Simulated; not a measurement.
# LuBi2O4Cl, a composed functional: a self-consistent calculation at fixed positions

Program: an electronic-structure code (development build), plane waves with its own PAW datasets. The cell is a known structure type with other elements put in, at an estimated volume. It was generated, and needn't be a real material.

## Input

Lengths are in Å, energies in eV and positions fractional. Keys for the starting density, mixing and convergence are left out.

```yaml
crystal:
  lattice:
    - [3.774564, 0.0, 0.0]
    - [0.0, 3.774564, 0.0]
    - [0.0, 0.0, 8.962723]
  atoms:
    - { symbol: Lu, position: [0.0, 0.0, 0.0] }
    - { symbol: Bi, position: [0.5, 0.5, 0.7293] }
    - { symbol: Bi, position: [0.5, 0.5, 0.2707] }
    - { symbol: O, position: [0.5, 0.0, 0.854] }
    - { symbol: O, position: [0.0, 0.5, 0.854] }
    - { symbol: O, position: [0.5, 0.0, 0.146] }
    - { symbol: O, position: [0.0, 0.5, 0.146] }
    - { symbol: Cl, position: [0.0, 0.0, 0.5] }
kpoints:
  mp_grid: { grid: [3, 3, 1], shift: [0, 0, 0] }
magnetization:
  spin_polarized: false
scf:
  occupations: { method: methfessel_paxton, width: 0.1126 }
hamiltonian:
  pseudopotentials: { kind: paw }
  xc:
    exchange: pbe
    correlation: pbe
    exx: { coeff: 0.156, omega: 0.324 }
basis:
  ecutwfc: 420
```

## Result

The hybrid ran on the mesh above. Its free energy and density were then corrected to a 5×5×2 mesh, by adding the change that a PBE run showed between the two meshes.

- Free energy: -42884.7784 eV per cell, -5360.5973 eV per atom (its zero depends on the PAW datasets)
- Valence electrons: 86
- k-points at the start of the run: 3
- Spin: not polarised

Electrons near each atom are the smooth valence density's integral over a sphere (radii in Å: Lu 1.40, Bi 1.40, O 0.95, Cl 1.28). The spheres may overlap, only waves up to 11 Å⁻¹ are summed, and the values aren't ionic charges.

| Atom | Electrons |
|---|---|
| Lu 1 | 23.07 |
| Bi 2 | 12.81 |
| Bi 3 | 12.81 |
| O 4 | 5.78 |
| O 5 | 5.78 |
| O 6 | 5.78 |
| O 7 | 5.78 |
| Cl 8 | 6.22 |

Long-wave Fourier components of the smooth valence density, as its integral over the cell times exp(-iG·r), in electrons:

| h k l | d, Å | Re | Im |
|---|---|---|---|
| 0 0 1 | 8.963 | 27.8 | 0.00 |
| 0 0 2 | 4.481 | -0.52 | 0.00 |
| 0 1 0 | 3.775 | 4.79 | 0.00 |
| 1 0 0 | 3.775 | 4.79 | 0.00 |
| 0 1 1 | 3.479 | 16.8 | 0.00 |
| 0 1 -1 | 3.479 | 16.8 | 0.00 |
| 1 0 1 | 3.479 | 16.8 | 0.00 |
| 1 0 -1 | 3.479 | 16.8 | 0.00 |
| 0 0 3 | 2.988 | 2.88 | 0.00 |
| 0 1 2 | 2.887 | 34.8 | 0.00 |
| 0 1 -2 | 2.887 | 34.8 | 0.00 |
| 1 0 2 | 2.887 | 34.8 | 0.00 |
| 1 0 -2 | 2.887 | 34.8 | 0.00 |
| 1 1 0 | 2.669 | 15.9 | 0.00 |

This state isn't known to be the ground state.
